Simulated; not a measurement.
# GaNb4S8, r2SCAN: a self-consistent calculation at fixed positions

Program: an electronic-structure code (development build), plane waves with its own PAW datasets. The cell is a slab in vacuum. It was generated, and needn't be a real material.

## Input

Lengths are in Å, energies in eV and positions fractional. Keys for the starting density, mixing and convergence are left out.

```yaml
crystal:
  lattice:
    - [6.971433, 0.0, 0.0]
    - [-3.388402, 6.038904, 0.0]
    - [0.0, 0.0, 21.46658921]
  atoms:
    - { symbol: Ga, position: [0.929795, 0.074599, 0.45024909] }
    - { symbol: Nb, position: [0.546928, 0.899087, 0.59650874] }
    - { symbol: Nb, position: [0.120978, 0.891111, 0.60099178] }
    - { symbol: Nb, position: [0.276353, 0.753045, 0.49723962] }
    - { symbol: Nb, position: [0.115926, 0.470132, 0.60403584] }
    - { symbol: S, position: [0.929221, 0.579749, 0.54345146] }
    - { symbol: S, position: [0.452445, 0.590344, 0.53414002] }
    - { symbol: S, position: [0.567956, 0.418367, 0.41460513] }
    - { symbol: S, position: [0.436032, 0.082208, 0.52607269] }
    - { symbol: S, position: [0.58402, 0.895727, 0.39596416] }
    - { symbol: S, position: [0.101276, 0.897068, 0.403932] }
    - { symbol: S, position: [0.913714, 0.090771, 0.54213582] }
    - { symbol: S, position: [0.120977, 0.44461, 0.40443359] }
kpoints:
  mp_grid: { grid: [3, 3, 1], shift: [0.0, 0.0, 0.0] }
magnetization:
  spin_polarized: false
scf:
  occupations: { method: gaussian, width: 0.0393 }
  lower_state_search: "off"
hamiltonian:
  pseudopotentials: { kind: paw }
  xc: r2scan
efield:
  axis: 3
  dipole_correction: true
basis:
  ecutwfc: 500
```

## Result

- Free energy: -29287.1074 eV per cell, -2252.8544 eV per atom (its zero depends on the PAW datasets)
- Energy extrapolated to zero smearing: -29287.1009 eV per cell
- Valence electrons: 113
- k-points at the start of the run: 5
- Spin: not polarised

Electrons near each atom are the smooth valence density's integral over a sphere (radii in Å: Ga 1.40, Nb 1.40, S 1.32). The spheres may overlap, only waves up to 11 Å⁻¹ are summed, and the values aren't ionic charges.

| Atom | Electrons |
|---|---|
| Ga 1 | 12.51 |
| Nb 2 | 11.49 |
| Nb 3 | 11.38 |
| Nb 4 | 12.05 |
| Nb 5 | 11.40 |
| S 6 | 5.79 |
| S 7 | 5.65 |
| S 8 | 4.75 |
| S 9 | 5.80 |
| S 10 | 5.02 |
| S 11 | 5.09 |
| S 12 | 5.72 |
| S 13 | 5.04 |

Long-wave Fourier components of the smooth valence density, as the integral over the cell of the density times exp(-iG·r), in electrons:

| h k l | d, Å | Re | Im |
|---|---|---|---|
| 0 0 1 | 21.467 | -98.4 | 10.4 |
| 0 0 2 | 10.733 | 61.6 | -16.0 |
| 0 0 3 | 7.155 | -19.0 | 15.0 |
| 1 0 0 | 6.080 | 12.4 | -17.9 |
| 0 1 0 | 6.039 | 15.8 | 18.8 |
| 1 -1 0 | 5.995 | -15.7 | 17.6 |
| 1 0 1 | 5.850 | -3.79 | 16.8 |
| 1 0 -1 | 5.850 | -17.2 | 13.8 |
| 0 1 1 | 5.813 | -20.9 | -15.9 |
| 0 1 -1 | 5.813 | -7.37 | -16.3 |
| 1 -1 1 | 5.774 | 12.8 | -24.3 |
| 1 -1 -1 | 5.774 | 14.0 | -6.61 |
| 0 0 4 | 5.367 | -13.3 | -8.87 |
| 1 0 2 | 5.290 | -4.70 | -10.1 |

This state isn't known to be the ground state.
